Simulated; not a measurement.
# Cs2F6CuK, PBE +U: a self-consistent calculation at fixed positions

Program: an electronic-structure code (development build), plane waves with its own PAW datasets. The cell is a known structure type with other elements put in, then strained and with its atoms displaced. It was generated, and needn't be a real material.

## Input

Lengths are in Å, energies in eV and positions fractional. Keys for the starting density, mixing and convergence are left out.

```yaml
crystal:
  lattice:
    - [0.022266, 4.600056, 4.601342]
    - [4.613319, 0.007657, 4.615951]
    - [4.633522, 4.634868, -0.012546]
  atoms:
    - { symbol: Cs, position: [0.284872, 0.227594, 0.239645] }
    - { symbol: Cs, position: [0.749377, 0.78191, 0.749261] }
    - { symbol: F, position: [0.800299, 0.229986, 0.144075] }
    - { symbol: F, position: [0.222448, 0.820276, 0.173031] }
    - { symbol: F, position: [0.20154, 0.770231, 0.796853] }
    - { symbol: F, position: [0.75427, 0.259194, 0.772128] }
    - { symbol: F, position: [0.256658, 0.25605, 0.739071] }
    - { symbol: F, position: [0.768353, 0.803311, 0.195775] }
    - { symbol: Cu, position: [0.008897, 0.947747, 0.016152] }
    - { symbol: K, position: [0.496601, 0.533272, 0.510682] }
kpoints:
  mp_grid: { grid: [4, 4, 4], shift: [0.0, 0.5, 0.0] }
magnetization:
  spin_polarized: true
scf:
  occupations: { method: fermi_dirac, width: 0.0205 }
hamiltonian:
  pseudopotentials: { kind: paw }
  xc: pbe
  hubbard:
    projectors: all-electron-ortho-atomic
    sites: [{ species: Cu, l: d, u_eff: 3.17 }]
total_charge: -1
basis:
  ecutwfc: 420
```

## Result

- Free energy: -24355.0291 eV per cell, -2435.5029 eV per atom (its zero depends on the PAW datasets)
- Energy extrapolated to zero smearing: -24355.0291 eV per cell
- Valence electrons: 89
- k-points at the start of the run: 32
- Spin: collinear
- Total spin moment of the cell: about 1.0 μB

Electrons near each atom are the smooth valence density's integral over a sphere (radii in Å: Cs 1.40, F 0.96, Cu 1.40, K 1.40). The spheres may overlap, only waves up to 11 Å⁻¹ are summed, and the values aren't ionic charges. The spin moments are the program's own, from other spheres that don't overlap.

| Atom | Electrons | Spin moment, μB |
|---|---|---|
| Cs 1 | 6.72 | 0.00 |
| Cs 2 | 6.72 | 0.00 |
| F 3 | 6.69 | 0.07 |
| F 4 | 6.77 | 0.04 |
| F 5 | 6.74 | 0.06 |
| F 6 | 6.68 | 0.02 |
| F 7 | 6.68 | 0.00 |
| F 8 | 6.77 | 0.02 |
| Cu 9 | 19.70 | 0.72 |
| K 10 | 7.97 | 0.00 |

Eigenvalues of the Hubbard occupation matrices (spin up; spin down):

- Cu 9 3d: 0.99 0.99 0.99 0.99 1.00; 0.27 0.99 0.99 1.00 1.00

Long-wave Fourier components of the smooth valence density, as its integral over the cell times exp(-iG·r), in electrons:

| h k l | d, Å | Re | Im |
|---|---|---|---|
| 0 0 1 | 5.353 | 22.0 | 1.11 |
| 1 1 1 | 5.334 | 16.1 | 5.38 |
| 0 1 0 | 5.322 | 17.2 | 5.68 |
| 1 0 0 | 5.300 | 14.3 | -0.91 |
| 1 1 0 | 4.615 | 24.9 | 5.64 |
| 1 0 1 | 4.613 | 26.1 | -1.07 |
| 0 1 1 | 4.612 | 27.4 | -0.92 |
| 1 1 2 | 3.277 | 20.9 | -4.13 |
| 0 1 -1 | 3.272 | 16.9 | 11.4 |
| 1 2 1 | 3.263 | 14.4 | 1.76 |
| 1 0 -1 | 3.261 | 19.5 | 3.79 |
| 2 1 1 | 3.253 | 15.8 | 1.82 |
| 1 -1 0 | 3.247 | 16.2 | -7.06 |
| 1 0 2 | 2.793 | 10.9 | -2.85 |

This state isn't known to be the ground state.
